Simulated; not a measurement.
# Tb5F6S2, PBE: a self-consistent calculation at fixed positions

Program: an electronic-structure code (development build), plane waves with its own PAW datasets. The system is an isolated atom, molecule or cluster in a periodic box.

## Input

Lengths are in Å, energies in eV and positions fractional. Keys for the starting density, mixing and convergence are left out.

```yaml
crystal:
  lattice:
    - [16.017892, 0.0, 0.0]
    - [0.0, 16.017892, 0.0]
    - [0.0, 0.0, 16.017892]
  atoms:
    - { symbol: Tb, position: [0.5, 0.5, 0.5] }
    - { symbol: F, position: [0.620323903, 0.56945524, 0.5] }
    - { symbol: S, position: [0.5, 0.5, 0.337036569] }
    - { symbol: F, position: [0.379700159, 0.56945524, 0.5] }
    - { symbol: F, position: [0.500012031, 0.361068681, 0.5] }
    - { symbol: F, position: [0.620311872, 0.430523921, 0.5] }
    - { symbol: F, position: [0.379688128, 0.430523921, 0.5] }
    - { symbol: F, position: [0.5, 0.638910481, 0.5] }
    - { symbol: S, position: [0.5, 0.5, 0.662963431] }
    - { symbol: Tb, position: [0.259376257, 0.5, 0.5] }
    - { symbol: Tb, position: [0.620311872, 0.708386559, 0.5] }
    - { symbol: Tb, position: [0.620311872, 0.291613441, 0.5] }
    - { symbol: Tb, position: [0.620323903, 0.56945524, 0.252786057] }
kpoints:
  mp_grid: { grid: [1, 1, 1], shift: [0.0, 0.0, 0.0] }
magnetization:
  spin_polarized: false
scf:
  occupations: { method: fermi_dirac }
  lower_state_search: "off"
hamiltonian:
  pseudopotentials: { kind: paw }
  xc: pbe
basis:
  ecutwfc: 420
```

## Result

- Free energy: -56352.7332 eV per cell, -4334.8256 eV per atom (its zero depends on the PAW datasets)
- Energy extrapolated to zero smearing: -56350.4834 eV per cell
- Valence electrons: 149
- k-points at the start of the run: 1
- Spin: not polarised

Electrons near each atom are the smooth valence density's integral over a sphere (radii in Å: Tb 1.40, F 0.96, S 1.32). The spheres may overlap, only waves up to 11 Å⁻¹ are summed, and the values aren't ionic charges.

| Atom | Electrons |
|---|---|
| Tb 1 | 17.04 |
| F 2 | 6.72 |
| S 3 | 5.28 |
| F 4 | 6.72 |
| F 5 | 6.72 |
| F 6 | 6.72 |
| F 7 | 6.72 |
| F 8 | 6.72 |
| S 9 | 5.06 |
| Tb 10 | 16.89 |
| Tb 11 | 16.87 |
| Tb 12 | 16.88 |
| Tb 13 | 16.83 |

Long-wave Fourier components of the smooth valence density, as its integral over the cell times exp(-iG·r), in electrons:

| h k l | d, Å | Re | Im |
|---|---|---|---|
| 0 0 1 | 16.018 | -122 | -18.4 |
| 0 1 0 | 16.018 | -110 | 7.84 |
| 1 0 0 | 16.018 | -107 | 19.4 |
| 0 1 1 | 11.326 | 93.8 | 15.9 |
| 0 1 -1 | 11.326 | 78.4 | -16.4 |
| 1 0 1 | 11.326 | 98.3 | 6.04 |
| 1 0 -1 | 11.326 | 73.6 | -20.0 |
| 1 1 0 | 11.326 | 72.0 | -5.30 |
| 1 -1 0 | 11.326 | 82.5 | 5.75 |
| 1 1 1 | 9.248 | -75.0 | -17.0 |
| 1 1 -1 | 9.248 | -42.5 | -4.38 |
| 1 -1 1 | 9.248 | -64.5 | -27.7 |
| 1 -1 -1 | 9.248 | -53.6 | 5.68 |
| 0 0 2 | 8.009 | 87.4 | 0.95 |

This state isn't known to be the ground state.
